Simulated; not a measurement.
# Rh3Hf, PBE: a self-consistent calculation at fixed positions

Program: an electronic-structure code (development build), plane waves with its own PAW datasets. The cell is strained, with displaced atoms. It was generated, and needn't be a real material.

## Input

Lengths are in Å, energies in eV and positions fractional. Keys for the starting density, mixing and convergence are left out.

```yaml
crystal:
  lattice:
    - [3.864255, -0.016684, -0.042629]
    - [-0.016684, 3.973028, -0.030683]
    - [-0.042629, -0.030683, 3.877436]
  atoms:
    - { symbol: Rh, position: [0.004169, 0.497982, 0.493593] }
    - { symbol: Rh, position: [0.503431, 0.006741, 0.495179] }
    - { symbol: Rh, position: [0.489332, 0.511432, 0.999144] }
    - { symbol: Hf, position: [0.005302, 0.002013, 0.982154] }
kpoints:
  mp_grid: { grid: [5, 5, 5], shift: [0.0, 0.0, 0.5] }
magnetization:
  spin_polarized: false
scf:
  occupations: { method: fermi_dirac }
  lower_state_search: "off"
hamiltonian:
  pseudopotentials: { kind: paw }
  xc: pbe
basis:
  ecutwfc: 420
```

## Result

- Free energy: -34932.8654 eV per cell, -8733.2164 eV per atom (its zero depends on the PAW datasets)
- Energy extrapolated to zero smearing: -34932.8048 eV per cell
- Valence electrons: 77
- k-points at the start of the run: 63
- Spin: not polarised

Electrons near each atom are the smooth valence density's integral over a sphere (radii in Å: Rh 1.40, Hf 1.40). The spheres may overlap, only waves up to 11 Å⁻¹ are summed, and the values aren't ionic charges.

| Atom | Electrons |
|---|---|
| Rh 1 | 16.47 |
| Rh 2 | 16.49 |
| Rh 3 | 16.47 |
| Hf 4 | 24.26 |

Long-wave Fourier components of the smooth valence density, as its integral over the cell times exp(-iG·r), in electrons:

| h k l | d, Å | Re | Im |
|---|---|---|---|
| 0 1 0 | 3.973 | 7.37 | -0.04 |
| 0 0 1 | 3.876 | 7.18 | 1.43 |
| 1 0 0 | 3.863 | 7.30 | -1.59 |
| 0 1 -1 | 2.796 | 6.43 | -0.83 |
| 1 -1 0 | 2.782 | 6.39 | 1.23 |
| 1 0 -1 | 2.767 | 6.33 | -2.86 |
| 1 1 0 | 2.758 | 6.46 | -0.04 |
| 0 1 1 | 2.753 | 6.38 | 2.94 |
| 1 0 1 | 2.707 | 6.39 | 0.51 |
| 1 1 -1 | 2.276 | 37.6 | -3.45 |
| 1 -1 -1 | 2.265 | 37.4 | -1.48 |
| 1 -1 1 | 2.255 | 37.2 | 2.80 |
| 1 1 1 | 2.219 | 36.6 | 0.85 |
| 0 2 0 | 1.986 | 31.7 | -1.64 |

This state isn't known to be the ground state.
